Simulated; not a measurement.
# Ga4Ge4, PBE: a self-consistent calculation at fixed positions

Program: an electronic-structure code (development build), plane waves with its own PAW datasets. The cell is a known structure type with other elements put in, at an estimated volume. It was generated, and needn't be a real material.

## Input

Lengths are in Å, energies in eV and positions fractional. Keys for the starting density, mixing and convergence are left out.

```yaml
crystal:
  lattice:
    - [6.284011, 0.0, 0.0]
    - [0.0, 5.91655, 0.0]
    - [0.0, 0.0, 3.820159]
  atoms:
    - { symbol: Ga, position: [0.195, 0.01, 0.25] }
    - { symbol: Ga, position: [0.805, 0.99, 0.75] }
    - { symbol: Ga, position: [0.695, 0.49, 0.75] }
    - { symbol: Ga, position: [0.305, 0.51, 0.25] }
    - { symbol: Ge, position: [0.59, 0.195, 0.25] }
    - { symbol: Ge, position: [0.41, 0.805, 0.75] }
    - { symbol: Ge, position: [0.09, 0.305, 0.75] }
    - { symbol: Ge, position: [0.91, 0.695, 0.25] }
kpoints:
  mp_grid: { grid: [3, 3, 5], shift: [0.5, 0.5, 0.0] }
magnetization:
  spin_polarized: false
scf:
  occupations: { method: gaussian, width: 0.0519 }
  lower_state_search: "off"
hamiltonian:
  pseudopotentials: { kind: paw }
  xc: pbe
basis:
  ecutwfc: 420
```

## Result

- Free energy: -32310.2043 eV per cell, -4038.7755 eV per atom (its zero depends on the PAW datasets)
- Energy extrapolated to zero smearing: -32310.2030 eV per cell
- Valence electrons: 108
- k-points at the start of the run: 12
- Spin: not polarised

Electrons near each atom are the smooth valence density's integral over a sphere (radii in Å: Ga 1.40, Ge 1.40). The spheres may overlap, only waves up to 11 Å⁻¹ are summed, and the values aren't ionic charges.

| Atom | Electrons |
|---|---|
| Ga 1 | 12.19 |
| Ga 2 | 12.19 |
| Ga 3 | 12.19 |
| Ga 4 | 12.19 |
| Ge 5 | 12.99 |
| Ge 6 | 12.99 |
| Ge 7 | 12.99 |
| Ge 8 | 12.99 |

Long-wave Fourier components of the smooth valence density, as its integral over the cell times exp(-iG·r), in electrons:

| h k l | d, Å | Re | Im |
|---|---|---|---|
| 1 1 0 | 4.308 | 1.36 | 0.00 |
| 1 -1 0 | 4.308 | 1.36 | 0.00 |
| 1 0 1 | 3.264 | -14.0 | 0.00 |
| 1 0 -1 | 3.264 | 14.0 | 0.00 |
| 2 0 0 | 3.142 | -11.8 | 0.00 |
| 0 2 0 | 2.958 | 6.19 | 0.00 |
| 1 1 1 | 2.858 | 29.1 | 0.00 |
| 1 1 -1 | 2.858 | -29.1 | 0.00 |
| 1 -1 1 | 2.858 | -29.1 | 0.00 |
| 1 -1 -1 | 2.858 | 29.1 | 0.00 |
| 2 1 0 | 2.775 | -32.7 | 0.00 |
| 2 -1 0 | 2.775 | 32.7 | 0.00 |
| 1 2 0 | 2.676 | 8.31 | 0.00 |
| 1 -2 0 | 2.676 | -8.31 | 0.00 |

This state isn't known to be the ground state.
